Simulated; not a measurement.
# Ni5Yb, r2SCAN +U: a self-consistent calculation at fixed positions

Program: an electronic-structure code (development build), plane waves with its own PAW datasets. The cell is strained, with displaced atoms. It was generated, and needn't be a real material.

## Input

Lengths are in Å, energies in eV and positions fractional. Keys for the starting density, mixing and convergence are left out.

```yaml
crystal:
  lattice:
    - [4.90268, 0.046983, -0.114005]
    - [-2.410651, 3.989554, 0.155764]
    - [-0.093376, 0.093403, 3.843]
  atoms:
    - { symbol: Ni, position: [0.516627, 0.972521, 0.456037] }
    - { symbol: Ni, position: [0.601562, 0.589484, 0.4807] }
    - { symbol: Ni, position: [0.995648, 0.460862, 0.523837] }
    - { symbol: Yb, position: [0.02315, 0.016875, 0.969117] }
    - { symbol: Ni, position: [0.340133, 0.617913, 0.981139] }
    - { symbol: Ni, position: [0.65622, 0.320192, 0.015708] }
kpoints:
  mp_grid: { grid: [4, 5, 5], shift: [0.5, 0.0, 0.0] }
magnetization:
  spin_polarized: false
scf:
  occupations: { method: methfessel_paxton, width: 0.0215 }
hamiltonian:
  pseudopotentials: { kind: paw }
  xc: r2scan
  hubbard:
    projectors: all-electron-ortho-atomic
    sites:
      - { species: Ni, l: d, u_eff: 4.76 }
      - { species: Yb, l: f, u_eff: 6.9 }
basis:
  ecutwfc: 500
```

## Result

- Free energy: -43019.7115 eV per cell, -7169.9519 eV per atom (its zero depends on the PAW datasets)
- Energy extrapolated to zero smearing: -43019.7115 eV per cell
- Valence electrons: 114
- k-points at the start of the run: 50
- Spin: not polarised

Electrons near each atom are the smooth valence density's integral over a sphere (radii in Å: Ni 1.38, Yb 1.40). The spheres may overlap, only waves up to 11 Å⁻¹ are summed, and the values aren't ionic charges.

| Atom | Electrons |
|---|---|
| Ni 1 | 18.38 |
| Ni 2 | 18.33 |
| Ni 3 | 18.07 |
| Yb 4 | 22.38 |
| Ni 5 | 18.11 |
| Ni 6 | 18.10 |

Eigenvalues of the Hubbard occupation matrices (for one spin):

- Ni 1 3d: 0.75 0.91 0.93 0.94 0.96
- Ni 2 3d: 0.77 0.92 0.93 0.93 0.95
- Ni 3 3d: 0.78 0.90 0.93 0.94 0.95
- Yb 4 4f: 0.98 0.99 0.99 0.99 0.99 0.99 0.99
- Ni 5 3d: 0.81 0.90 0.93 0.94 0.95
- Ni 6 3d: 0.80 0.89 0.93 0.94 0.95

Long-wave Fourier components of the smooth valence density, as its integral over the cell times exp(-iG·r), in electrons:

| h k l | d, Å | Re | Im |
|---|---|---|---|
| 1 0 0 | 4.220 | -10.2 | 8.31 |
| 1 -1 0 | 4.140 | -5.91 | 7.65 |
| 0 1 0 | 4.009 | -11.7 | 1.54 |
| 0 0 1 | 3.836 | 3.99 | 0.22 |
| 1 -1 -1 | 2.912 | 21.0 | -7.87 |
| 1 0 -1 | 2.861 | 7.13 | -22.0 |
| 0 1 1 | 2.843 | 11.6 | -12.5 |
| 1 0 1 | 2.817 | 15.4 | -2.17 |
| 1 -1 1 | 2.725 | 16.0 | -0.88 |
| 0 1 -1 | 2.705 | 11.1 | -8.84 |
| 2 -1 0 | 2.449 | 27.7 | -0.95 |
| 1 1 0 | 2.368 | 17.8 | -13.7 |
| 1 -2 0 | 2.325 | 24.3 | -13.1 |
| 2 -1 -1 | 2.111 | 42.0 | -10.4 |

This state isn't known to be the ground state.
